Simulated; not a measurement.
# Ba4As4Zn2, a composed functional: a self-consistent calculation at fixed positions

Program: an electronic-structure code (development build), plane waves with its own PAW datasets. The cell is a slab in vacuum. It was generated, and needn't be a real material.

## Input

Lengths are in Å, energies in eV and positions fractional. Keys for the starting density, mixing and convergence are left out.

```yaml
crystal:
  lattice:
    - [8.031377, 0.0, 0.0]
    - [2.605123, 7.577473, 0.0]
    - [0.0, 0.0, 19.96424947]
  atoms:
    - { symbol: Ba, position: [0.294757, 0.441756, 0.56731389] }
    - { symbol: Ba, position: [0.208836, 0.071181, 0.42576106] }
    - { symbol: Ba, position: [0.730396, 0.013282, 0.5241856] }
    - { symbol: Ba, position: [0.783004, 0.50534, 0.46175762] }
    - { symbol: As, position: [0.998503, 0.181383, 0.57423894] }
    - { symbol: As, position: [0.517518, 0.26388, 0.43433607] }
    - { symbol: As, position: [0.443936, 0.784025, 0.54009222] }
    - { symbol: As, position: [0.052222, 0.739349, 0.45354005] }
    - { symbol: Zn, position: [0.376238, 0.612987, 0.43641291] }
    - { symbol: Zn, position: [0.155904, 0.84568, 0.54506918] }
kpoints:
  mp_grid: { grid: [3, 3, 1], shift: [0.0, 0.0, 0.0] }
magnetization:
  spin_polarized: false
scf:
  occupations: { method: cold, width: 0.0611 }
  lower_state_search: "off"
hamiltonian:
  pseudopotentials: { kind: paw }
  xc: { exchange: r2scan, correlation: pbe }
efield:
  axis: 3
  dipole_correction: true
  amplitude: -0.032
basis:
  ecutwfc: 500
```

## Result

- Free energy: -49967.0991 eV per cell, -4996.7099 eV per atom (its zero depends on the PAW datasets)
- Energy extrapolated to zero smearing: -49967.0991 eV per cell
- Valence electrons: 124
- k-points at the start of the run: 5
- Spin: not polarised

Electrons near each atom are the smooth valence density's integral over a sphere (radii in Å: Ba 1.40, As 1.40, Zn 1.40). The spheres may overlap, only waves up to 11 Å⁻¹ are summed, and the values aren't ionic charges.

| Atom | Electrons |
|---|---|
| Ba 1 | 7.37 |
| Ba 2 | 7.37 |
| Ba 3 | 7.46 |
| Ba 4 | 7.37 |
| As 5 | 14.00 |
| As 6 | 14.11 |
| As 7 | 14.23 |
| As 8 | 14.28 |
| Zn 9 | 11.20 |
| Zn 10 | 11.65 |

Long-wave Fourier components of the smooth valence density, as the integral over the cell of the density times exp(-iG·r), in electrons:

| h k l | d, Å | Re | Im |
|---|---|---|---|
| 0 0 1 | 19.964 | -114 | -2.30 |
| 0 0 2 | 9.982 | 88.7 | 3.96 |
| 1 0 0 | 7.595 | -1.01 | -24.3 |
| 0 1 0 | 7.577 | 4.47 | 10.5 |
| 1 0 1 | 7.099 | 1.49 | 29.4 |
| 1 0 -1 | 7.099 | 0.87 | 14.3 |
| 0 1 1 | 7.084 | -3.43 | -5.59 |
| 0 1 -1 | 7.084 | -5.07 | -18.0 |
| 0 0 3 | 6.655 | -53.8 | -4.54 |
| 1 1 0 | 6.530 | 32.0 | 1.72 |
| 1 1 1 | 6.206 | -19.5 | -1.38 |
| 1 1 -1 | 6.206 | -39.8 | -2.50 |
| 1 0 2 | 6.044 | -2.44 | -27.9 |
| 1 0 -2 | 6.044 | -0.68 | -2.48 |

This state isn't known to be the ground state.
